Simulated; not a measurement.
# Ba3MgTa2O9, r2SCAN: a self-consistent calculation at fixed positions

Program: an electronic-structure code (development build), plane waves with its own PAW datasets. The cell is a slab in vacuum. It was generated, and needn't be a real material.

## Input

Lengths are in Å, energies in eV and positions fractional. Keys for the starting density, mixing and convergence are left out.

```yaml
crystal:
  lattice:
    - [5.781992, 0.0, 0.0]
    - [-3.441292, -8.73249, 0.0]
    - [0.0, 0.0, 12.070142]
  atoms:
    - { symbol: Ba, position: [0.858481, 0.481295, 0.203699] }
    - { symbol: Ba, position: [0.616943, 0.064664, 0.31315] }
    - { symbol: Ba, position: [0.084251, 0.923756, 0.080423] }
    - { symbol: Mg, position: [0.224898, 0.264543, 0.254542] }
    - { symbol: Ta, position: [0.688783, 0.139721, 0.026585] }
    - { symbol: Ta, position: [0.460944, 0.704897, 0.122625] }
    - { symbol: O, position: [0.743725, 0.763986, 0.253451] }
    - { symbol: O, position: [0.23151, 0.765401, 0.250623] }
    - { symbol: O, position: [0.598576, 0.926789, 0.08493] }
    - { symbol: O, position: [0.954316, 0.198259, 0.138149] }
    - { symbol: O, position: [0.48255, 0.20799, 0.144141] }
    - { symbol: O, position: [0.112918, 0.042261, 0.303345] }
    - { symbol: O, position: [0.683314, 0.648401, 0.031126] }
    - { symbol: O, position: [0.196858, 0.644743, 0.034489] }
    - { symbol: O, position: [0.356278, 0.506179, 0.191683] }
kpoints:
  mp_grid: { grid: [4, 2, 1], shift: [0.0, 0.5, 0.0] }
magnetization:
  spin_polarized: false
scf:
  occupations: { method: fermi_dirac }
  lower_state_search: "off"
hamiltonian:
  pseudopotentials: { kind: paw }
  xc: r2scan
basis:
  ecutwfc: 500
```

## Result

- Free energy: -44830.0920 eV per cell, -2988.6728 eV per atom (its zero depends on the PAW datasets)
- Energy extrapolated to zero smearing: -44829.9321 eV per cell
- Valence electrons: 120
- k-points at the start of the run: 4
- Spin: not polarised

Electrons near each atom are the smooth valence density's integral over a sphere (radii in Å: Ba 1.40, Mg 1.40, Ta 1.40, O 0.95). The spheres may overlap, only waves up to 11 Å⁻¹ are summed, and the values aren't ionic charges.

| Atom | Electrons |
|---|---|
| Ba 1 | 7.32 |
| Ba 2 | 7.32 |
| Ba 3 | 7.35 |
| Mg 4 | 9.23 |
| Ta 5 | 11.15 |
| Ta 6 | 12.22 |
| O 7 | 5.45 |
| O 8 | 5.50 |
| O 9 | 5.76 |
| O 10 | 5.68 |
| O 11 | 5.63 |
| O 12 | 5.50 |
| O 13 | 5.64 |
| O 14 | 5.76 |
| O 15 | 5.70 |

Long-wave Fourier components of the smooth valence density, as its integral over the cell times exp(-iG·r), in electrons:

| h k l | d, Å | Re | Im |
|---|---|---|---|
| 0 0 1 | 12.070 | 52.1 | -79.7 |
| 0 1 0 | 8.732 | 12.4 | 4.32 |
| 0 1 1 | 7.075 | 1.36 | 2.47 |
| 0 1 -1 | 7.075 | 0.96 | 14.0 |
| 0 0 2 | 6.035 | -15.6 | -39.1 |
| 1 -1 0 | 5.585 | -2.77 | 14.1 |
| 1 0 0 | 5.379 | -10.7 | 0.25 |
| 1 -1 1 | 5.069 | -0.01 | 5.59 |
| 1 -1 -1 | 5.069 | -16.3 | 15.1 |
| 0 1 2 | 4.965 | 11.6 | 13.1 |
| 0 1 -2 | 4.965 | -2.06 | 1.37 |
| 1 0 1 | 4.913 | -16.4 | 12.0 |
| 1 0 -1 | 4.913 | -2.54 | 2.23 |
| 0 2 0 | 4.366 | -13.5 | -23.9 |

This state isn't known to be the ground state.
